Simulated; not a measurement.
# Er2Ni2B6, PBE: a self-consistent calculation at fixed positions

Program: an electronic-structure code (development build), plane waves with its own PAW datasets. The cell is a known structure type with other elements put in, at an estimated volume. It was generated, and needn't be a real material.

## Input

Lengths are in Å, energies in eV and positions fractional. Keys for the starting density, mixing and convergence are left out.

```yaml
crystal:
  lattice:
    - [3.449748, 0.0, 0.0]
    - [1.724874, -9.228815, 0.0]
    - [0.0, 0.0, -3.463934]
  atoms:
    - { symbol: Er, position: [0.33122, 0.33756, 0.5] }
    - { symbol: Er, position: [0.66878, 0.66244, 0.5] }
    - { symbol: Ni, position: [0.11061, 0.77878, 0.0] }
    - { symbol: Ni, position: [0.88939, 0.22122, 0.0] }
    - { symbol: B, position: [0.05585, 0.8883, 0.5] }
    - { symbol: B, position: [0.94415, 0.1117, 0.5] }
    - { symbol: B, position: [0.21787, 0.56426, 0.0] }
    - { symbol: B, position: [0.78213, 0.43574, 0.0] }
    - { symbol: B, position: [0.44397, 0.11206, 0.0] }
    - { symbol: B, position: [0.55603, 0.88794, 0.0] }
kpoints:
  mp_grid: { grid: [5, 2, 5], shift: [0.0, 0.0, 0.0] }
magnetization:
  spin_polarized: false
scf:
  occupations: { method: fermi_dirac }
  lower_state_search: "off"
hamiltonian:
  pseudopotentials: { kind: paw }
  xc: pbe
basis:
  ecutwfc: 420
```

## Result

- Free energy: -36784.1699 eV per cell, -3678.4170 eV per atom (its zero depends on the PAW datasets)
- Energy extrapolated to zero smearing: -36783.6686 eV per cell
- Valence electrons: 98
- k-points at the start of the run: 18
- Spin: not polarised

Electrons near each atom are the smooth valence density's integral over a sphere (radii in Å: Er 1.40, Ni 1.38, B 1.15). The spheres may overlap, only waves up to 11 Å⁻¹ are summed, and the values aren't ionic charges.

| Atom | Electrons |
|---|---|
| Er 1 | 20.37 |
| Er 2 | 20.37 |
| Ni 3 | 18.76 |
| Ni 4 | 18.76 |
| B 5 | 2.69 |
| B 6 | 2.69 |
| B 7 | 2.85 |
| B 8 | 2.85 |
| B 9 | 2.68 |
| B 10 | 2.68 |

Long-wave Fourier components of the smooth valence density, as its integral over the cell times exp(-iG·r), in electrons:

| h k l | d, Å | Re | Im |
|---|---|---|---|
| 0 1 0 | 9.229 | -12.2 | 0.00 |
| 0 2 0 | 4.614 | -41.5 | 0.00 |
| 0 0 1 | 3.464 | 0.65 | 0.00 |
| 1 0 0 | 3.391 | 7.48 | 0.00 |
| 1 1 0 | 3.391 | 7.48 | 0.00 |
| 0 1 1 | 3.243 | 18.2 | 0.00 |
| 0 1 -1 | 3.243 | 18.2 | 0.00 |
| 0 3 0 | 3.076 | 11.6 | 0.00 |
| 1 2 0 | 3.009 | 14.1 | 0.00 |
| 1 -1 0 | 3.009 | 14.1 | 0.00 |
| 0 2 1 | 2.770 | -10.3 | 0.00 |
| 0 2 -1 | 2.770 | -10.3 | 0.00 |
| 1 3 0 | 2.521 | -35.8 | 0.00 |
| 1 -2 0 | 2.521 | -35.8 | 0.00 |

This state isn't known to be the ground state.
